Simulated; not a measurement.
# Zn13Rh, r2SCAN: a self-consistent calculation at fixed positions

Program: an electronic-structure code (development build), plane waves with its own PAW datasets. The cell is a known structure type with other elements put in, at an estimated volume. It was generated, and needn't be a real material.

## Input

Lengths are in Å, energies in eV and positions fractional. Keys for the starting density, mixing and convergence are left out.

```yaml
crystal:
  lattice:
    - [3.673359, 3.777052, 4.008427]
    - [3.673359, -3.777052, 4.008427]
    - [2.996508, 0.0, -4.008427]
  atoms:
    - { symbol: Zn, position: [0.3755, 0.7805, 0.322] }
    - { symbol: Zn, position: [0.2195, 0.6245, 0.678] }
    - { symbol: Zn, position: [0.6245, 0.2195, 0.678] }
    - { symbol: Zn, position: [0.7805, 0.3755, 0.322] }
    - { symbol: Rh, position: [0.0, 0.0, 0.5] }
    - { symbol: Zn, position: [0.353, 0.0, 0.8] }
    - { symbol: Zn, position: [0.0, 0.647, 0.2] }
    - { symbol: Zn, position: [0.647, 0.0, 0.2] }
    - { symbol: Zn, position: [0.0, 0.353, 0.8] }
    - { symbol: Zn, position: [0.219, 0.219, 0.361] }
    - { symbol: Zn, position: [0.781, 0.781, 0.639] }
    - { symbol: Zn, position: [0.611, 0.611, 0.93] }
    - { symbol: Zn, position: [0.389, 0.389, 0.07] }
    - { symbol: Zn, position: [0.0, 0.0, 0.0] }
kpoints:
  mp_grid: { grid: [3, 3, 4], shift: [0.5, 0.5, 0.0] }
magnetization:
  spin_polarized: false
scf:
  occupations: { method: fermi_dirac }
  lower_state_search: "off"
hamiltonian:
  pseudopotentials: { kind: paw }
  xc: r2scan
basis:
  ecutwfc: 500
```

## Result

- Free energy: -49650.8843 eV per cell, -3546.4917 eV per atom (its zero depends on the PAW datasets)
- Energy extrapolated to zero smearing: -49650.8378 eV per cell
- Valence electrons: 173
- k-points at the start of the run: 14
- Spin: not polarised

Electrons near each atom are the smooth valence density's integral over a sphere (radii in Å: Zn 1.40, Rh 1.40). The spheres may overlap, only waves up to 11 Å⁻¹ are summed, and the values aren't ionic charges.

| Atom | Electrons |
|---|---|
| Zn 1 | 11.36 |
| Zn 2 | 11.36 |
| Zn 3 | 11.36 |
| Zn 4 | 11.36 |
| Rh 5 | 16.68 |
| Zn 6 | 11.46 |
| Zn 7 | 11.46 |
| Zn 8 | 11.46 |
| Zn 9 | 11.46 |
| Zn 10 | 11.38 |
| Zn 11 | 11.38 |
| Zn 12 | 11.48 |
| Zn 13 | 11.48 |
| Zn 14 | 11.57 |

Long-wave Fourier components of the smooth valence density, as its integral over the cell times exp(-iG·r), in electrons:

| h k l | d, Å | Re | Im |
|---|---|---|---|
| 0 1 0 | 6.168 | 10.9 | 0.00 |
| 1 0 0 | 6.168 | 10.9 | 0.00 |
| 1 1 0 | 5.342 | 7.40 | 0.00 |
| 0 0 1 | 4.917 | -3.76 | 0.00 |
| 0 1 -1 | 4.064 | -12.2 | 0.00 |
| 1 0 -1 | 4.064 | -12.2 | 0.00 |
| 1 1 -1 | 4.008 | -8.41 | 0.00 |
| 1 -1 0 | 3.777 | 5.90 | 0.00 |
| 0 1 1 | 3.658 | -12.2 | 0.00 |
| 1 0 1 | 3.658 | -12.2 | 0.00 |
| 1 1 1 | 3.323 | -1.96 | 0.00 |
| 1 2 0 | 3.221 | 2.87 | 0.00 |
| 2 1 0 | 3.221 | 2.87 | 0.00 |
| 0 2 0 | 3.084 | 3.44 | 0.00 |

This state isn't known to be the ground state.
